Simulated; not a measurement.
# Ag3Ge2CaZnCl3, r2SCAN: a self-consistent calculation at fixed positions

Program: an electronic-structure code (development build), plane waves with its own PAW datasets. The cell is a stack of two films. It was generated, and needn't be a real material.

## Input

Lengths are in Å, energies in eV and positions fractional. Keys for the starting density, mixing and convergence are left out.

```yaml
crystal:
  lattice:
    - [4.537382, 0.001532, 0.005723]
    - [0.001532, 4.546925, 0.039233]
    - [0.014047, 0.096304, 11.079096]
  atoms:
    - { symbol: Ag, position: [0.969837, 0.648903, 0.358318] }
    - { symbol: Ag, position: [0.445252, 0.119732, 0.381631] }
    - { symbol: Ge, position: [0.435469, 0.593488, 0.293434] }
    - { symbol: Ge, position: [0.479153, 0.616994, 0.063559] }
    - { symbol: Ca, position: [0.939325, 0.073608, 0.162269] }
    - { symbol: Zn, position: [0.20145, 0.790945, 0.848293] }
    - { symbol: Ag, position: [0.79803, 0.306212, 0.629106] }
    - { symbol: Cl, position: [0.261997, 0.775458, 0.628151] }
    - { symbol: Cl, position: [0.729499, 0.81171, 0.857195] }
    - { symbol: Cl, position: [0.217553, 0.288886, 0.863667] }
kpoints:
  mp_grid: { grid: [4, 4, 2], shift: [0.0, 0.5, 0.5] }
magnetization:
  spin_polarized: false
scf:
  occupations: { method: fermi_dirac, width: 0.0535 }
  lower_state_search: "off"
hamiltonian:
  pseudopotentials: { kind: paw }
  xc: r2scan
basis:
  ecutwfc: 500
```

## Result

- Free energy: -39817.5320 eV per cell, -3981.7532 eV per atom (its zero depends on the PAW datasets)
- Energy extrapolated to zero smearing: -39817.5150 eV per cell
- Valence electrons: 128
- k-points at the start of the run: 16
- Spin: not polarised

Electrons near each atom are the smooth valence density's integral over a sphere (radii in Å: Ag 1.40, Ge 1.40, Ca 1.40, Zn 1.40, Cl 1.28). The spheres may overlap, only waves up to 11 Å⁻¹ are summed, and the values aren't ionic charges.

| Atom | Electrons |
|---|---|
| Ag 1 | 18.24 |
| Ag 2 | 18.12 |
| Ge 3 | 13.39 |
| Ge 4 | 12.74 |
| Ca 5 | 8.31 |
| Zn 6 | 11.58 |
| Ag 7 | 17.70 |
| Cl 8 | 6.18 |
| Cl 9 | 6.38 |
| Cl 10 | 6.34 |

Long-wave Fourier components of the smooth valence density, as its integral over the cell times exp(-iG·r), in electrons:

| h k l | d, Å | Re | Im |
|---|---|---|---|
| 0 0 1 | 11.078 | -13.4 | -15.2 |
| 0 0 2 | 5.539 | -14.3 | 22.2 |
| 0 1 0 | 4.546 | -11.1 | 12.8 |
| 1 0 0 | 4.537 | -7.32 | -5.47 |
| 0 1 1 | 4.232 | 8.55 | 21.1 |
| 1 0 1 | 4.202 | -7.46 | 3.85 |
| 1 0 -1 | 4.195 | -0.42 | -21.5 |
| 0 1 -1 | 4.181 | -7.66 | 9.25 |
| 0 0 3 | 3.693 | 24.5 | -1.64 |
| 0 1 2 | 3.544 | -17.4 | 0.34 |
| 1 0 2 | 3.514 | 15.9 | -0.70 |
| 1 0 -2 | 3.506 | -29.1 | 5.86 |
| 0 1 -2 | 3.485 | 19.9 | -9.62 |
| 1 1 0 | 3.213 | 17.6 | -1.13 |

This state isn't known to be the ground state.
